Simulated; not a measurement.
# HFeBa2O6, r2SCAN: a self-consistent calculation at fixed positions

Program: an electronic-structure code (development build), plane waves with its own PAW datasets. The cell is a known structure type with other elements put in, then strained and with its atoms displaced. It was generated, and needn't be a real material.

## Input

Lengths are in Å, energies in eV and positions fractional. Keys for the starting density, mixing and convergence are left out.

```yaml
crystal:
  lattice:
    - [-2.822242, 2.801711, 4.060212]
    - [2.845797, -2.830478, 4.09727]
    - [2.823425, 2.831661, -4.080587]
  atoms:
    - { symbol: H, position: [0.027916, 0.971779, 0.005226] }
    - { symbol: Fe, position: [0.529922, 0.488363, 0.976209] }
    - { symbol: Ba, position: [0.717655, 0.234283, 0.465366] }
    - { symbol: Ba, position: [0.255111, 0.727126, 0.503511] }
    - { symbol: O, position: [0.229068, 0.22364, 0.492879] }
    - { symbol: O, position: [0.243789, 0.770094, 0.017768] }
    - { symbol: O, position: [0.781555, 0.771604, 0.520686] }
    - { symbol: O, position: [0.772113, 0.229543, 0.981591] }
    - { symbol: O, position: [0.243792, 0.223956, 0.011675] }
    - { symbol: O, position: [0.746418, 0.724818, 0.981739] }
kpoints:
  mp_grid: { grid: [4, 4, 5], shift: [0.0, 0.5, 0.5] }
magnetization:
  spin_polarized: false
scf:
  occupations: { method: fermi_dirac }
  lower_state_search: "off"
hamiltonian:
  pseudopotentials: { kind: paw }
  xc: r2scan
basis:
  ecutwfc: 500
```

## Result

- Free energy: -19836.7189 eV per cell, -1983.6719 eV per atom (its zero depends on the PAW datasets)
- Energy extrapolated to zero smearing: -19836.5346 eV per cell
- Valence electrons: 73
- k-points at the start of the run: 40
- Spin: not polarised

Electrons near each atom are the smooth valence density's integral over a sphere (radii in Å: H 0.66, Fe 1.40, Ba 1.40, O 0.95). The spheres may overlap, only waves up to 11 Å⁻¹ are summed, and the values aren't ionic charges.

| Atom | Electrons |
|---|---|
| H 1 | 0.32 |
| Fe 2 | 15.90 |
| Ba 3 | 7.40 |
| Ba 4 | 7.39 |
| O 5 | 5.48 |
| O 6 | 5.45 |
| O 7 | 5.43 |
| O 8 | 5.46 |
| O 9 | 5.43 |
| O 10 | 5.55 |

Long-wave Fourier components of the smooth valence density, as its integral over the cell times exp(-iG·r), in electrons:

| h k l | d, Å | Re | Im |
|---|---|---|---|
| 0 1 0 | 4.668 | -10.0 | -0.87 |
| 0 1 -1 | 4.651 | -10.5 | 1.30 |
| 1 0 -1 | 4.643 | -9.61 | 4.19 |
| 1 0 0 | 4.620 | -11.1 | 2.14 |
| 1 1 -1 | 4.079 | 12.6 | -6.56 |
| 0 0 1 | 3.997 | 13.0 | 1.54 |
| 1 -1 0 | 3.995 | 12.9 | -4.47 |
| 0 2 -1 | 2.867 | 9.05 | -0.92 |
| 1 1 -2 | 2.856 | 8.13 | -6.61 |
| 1 1 0 | 2.853 | 9.21 | -1.92 |
| 2 0 -1 | 2.841 | 7.46 | -4.93 |
| 1 -1 -1 | 2.835 | 8.17 | -6.14 |
| 1 -1 1 | 2.817 | 8.46 | -0.77 |
| 1 2 -1 | 2.457 | -6.83 | 1.86 |

This state isn't known to be the ground state.
